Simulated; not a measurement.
# Au2Re4, a composed functional: a self-consistent calculation at fixed positions

Program: an electronic-structure code (development build), plane waves with its own PAW datasets. The cell is a crystal's, with a point defect. It was generated, and needn't be a real material.

## Input

Lengths are in Å, energies in eV and positions fractional. Keys for the starting density, mixing and convergence are left out.

```yaml
crystal:
  lattice:
    - [-1.520716, 1.450931, 5.452941]
    - [3.014616, -0.005428, -0.005954]
    - [-0.010856, 6.042265, -0.069429]
  atoms:
    - { symbol: Au, position: [0.678491, 0.320836, 0.328673] }
    - { symbol: Re, position: [0.690966, 0.325733, 0.83144], spin: 2.0 }
    - { symbol: Re, position: [0.324974, 0.663649, 0.174208], spin: -2.0 }
    - { symbol: Re, position: [0.314701, 0.649391, 0.664887], spin: 2.0 }
    - { symbol: Re, position: [0.998352, 0.987294, 0.00306], spin: -2.0 }
    - { symbol: Au, position: [0.996524, 0.021508, 0.496061] }
kpoints:
  mp_grid: { grid: [4, 6, 3], shift: [0, 0, 0] }
magnetization:
  spin_polarized: true
scf:
  occupations: { method: fermi_dirac, width: 0.0706 }
hamiltonian:
  pseudopotentials: { kind: paw }
  xc:
    exchange: pbe
    correlation: pbe
    exx: { coeff: 0.305, omega: 0.312 }
basis:
  ecutwfc: 420
```

## Result

- Free energy: -69778.8029 eV per cell, -11629.8005 eV per atom (its zero depends on the PAW datasets)
- Energy extrapolated to zero smearing: -69778.7710 eV per cell
- Valence electrons: 98
- k-points at the start of the run: 38
- Spin: collinear, with every site's spin moment under 0.01 μB

Electrons near each atom are the smooth valence density's integral over a sphere (radii in Å: Au 1.40, Re 1.40). The spheres may overlap, only waves up to 11 Å⁻¹ are summed, and the values aren't ionic charges.

| Atom | Electrons |
|---|---|
| Au 1 | 18.11 |
| Re 2 | 13.48 |
| Re 3 | 13.45 |
| Re 4 | 13.42 |
| Re 5 | 13.61 |
| Au 6 | 18.22 |

Long-wave Fourier components of the smooth valence density, as its integral over the cell times exp(-iG·r), in electrons:

| h k l | d, Å | Re | Im |
|---|---|---|---|
| 0 0 1 | 5.857 | -6.24 | -4.58 |
| 1 0 0 | 5.466 | 6.54 | 4.28 |
| 1 0 1 | 4.600 | 0.03 | 1.47 |
| 1 0 -1 | 3.582 | -5.53 | -3.14 |
| 0 0 2 | 2.929 | 0.60 | 3.33 |
| 1 -1 0 | 2.909 | -1.42 | -0.09 |
| 0 1 0 | 2.903 | 1.91 | -5.10 |
| 1 0 2 | 2.894 | 0.10 | -2.26 |
| 2 0 1 | 2.749 | -4.71 | 1.52 |
| 2 0 0 | 2.733 | -3.43 | -1.58 |
| 1 -1 1 | 2.679 | -4.84 | 0.35 |
| 0 1 1 | 2.669 | -4.72 | 3.69 |
| 0 1 -1 | 2.538 | 0.07 | 2.63 |
| 1 -1 -1 | 2.538 | 0.08 | -2.65 |

This state isn't known to be the ground state.
